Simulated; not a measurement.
# NaFeZr2F11, r2SCAN: a self-consistent calculation at fixed positions

Program: an electronic-structure code (development build), plane waves with its own PAW datasets. The cell is disordered. It was generated, and needn't be a real material.

## Input

Lengths are in Å, energies in eV and positions fractional. Keys for the starting density, mixing and convergence are left out.

```yaml
crystal:
  lattice:
    - [6.000767, 0.787498, 1.116244]
    - [-0.476829, 5.912139, 0.667562]
    - [0.161076, -0.723825, 6.40516]
  atoms:
    - { symbol: Na, position: [0.197144, 0.495112, 0.868978] }
    - { symbol: Fe, position: [0.828519, 0.024172, 0.225359] }
    - { symbol: Zr, position: [0.317104, 0.923276, 0.505047] }
    - { symbol: Zr, position: [0.646107, 0.537451, 0.121799] }
    - { symbol: F, position: [0.229943, 0.846035, 0.116505] }
    - { symbol: F, position: [0.787893, 0.671722, 0.653143] }
    - { symbol: F, position: [0.37873, 0.369294, 0.463612] }
    - { symbol: F, position: [0.067465, 0.361557, 0.517646] }
    - { symbol: F, position: [0.907578, 0.179457, 0.848302] }
    - { symbol: F, position: [0.94313, 0.662657, 0.367253] }
    - { symbol: F, position: [0.405211, 0.160555, 0.076879] }
    - { symbol: F, position: [0.832005, 0.173169, 0.576877] }
    - { symbol: F, position: [0.175702, 0.055162, 0.918054] }
    - { symbol: F, position: [0.537373, 0.200202, 0.722561] }
    - { symbol: F, position: [0.649064, 0.437093, 0.540709] }
kpoints:
  mp_grid: { grid: [3, 3, 3], shift: [0.5, 0.0, 0.5] }
magnetization:
  spin_polarized: false
scf:
  occupations: { method: fermi_dirac }
  lower_state_search: "off"
hamiltonian:
  pseudopotentials: { kind: paw }
  xc: r2scan
basis:
  ecutwfc: 500
```

## Result

- Free energy: -23244.2036 eV per cell, -1549.6136 eV per atom (its zero depends on the PAW datasets)
- Energy extrapolated to zero smearing: -23243.9783 eV per cell
- Valence electrons: 126
- k-points at the start of the run: 14
- Spin: not polarised

Electrons near each atom are the smooth valence density's integral over a sphere (radii in Å: Na 1.40, Fe 1.40, Zr 1.40, F 0.96). The spheres may overlap, only waves up to 11 Å⁻¹ are summed, and the values aren't ionic charges.

| Atom | Electrons |
|---|---|
| Na 1 | 8.13 |
| Fe 2 | 14.70 |
| Zr 3 | 9.27 |
| Zr 4 | 9.36 |
| F 5 | 6.61 |
| F 6 | 6.55 |
| F 7 | 6.58 |
| F 8 | 6.53 |
| F 9 | 6.57 |
| F 10 | 6.59 |
| F 11 | 6.58 |
| F 12 | 6.53 |
| F 13 | 6.59 |
| F 14 | 6.58 |
| F 15 | 6.54 |

Long-wave Fourier components of the smooth valence density, as its integral over the cell times exp(-iG·r), in electrons:

| h k l | d, Å | Re | Im |
|---|---|---|---|
| 0 0 1 | 6.330 | -9.24 | -2.58 |
| 1 0 0 | 6.027 | 5.56 | 5.67 |
| 0 1 0 | 5.954 | 5.54 | -17.5 |
| 1 0 1 | 4.851 | 6.09 | -10.4 |
| 1 1 0 | 4.394 | 8.74 | 1.49 |
| 0 1 -1 | 4.371 | -2.52 | 11.1 |
| 0 1 1 | 4.303 | 25.9 | -7.53 |
| 1 -1 0 | 4.093 | 4.18 | -9.20 |
| 1 0 -1 | 4.000 | -6.03 | -9.90 |
| 1 1 1 | 3.847 | 11.8 | -7.28 |
| 1 -1 1 | 3.680 | 2.51 | -4.23 |
| 1 1 -1 | 3.411 | -0.57 | 4.56 |
| 1 -1 -1 | 3.236 | 5.54 | 7.49 |
| 0 0 2 | 3.165 | 9.57 | -10.8 |

This state isn't known to be the ground state.
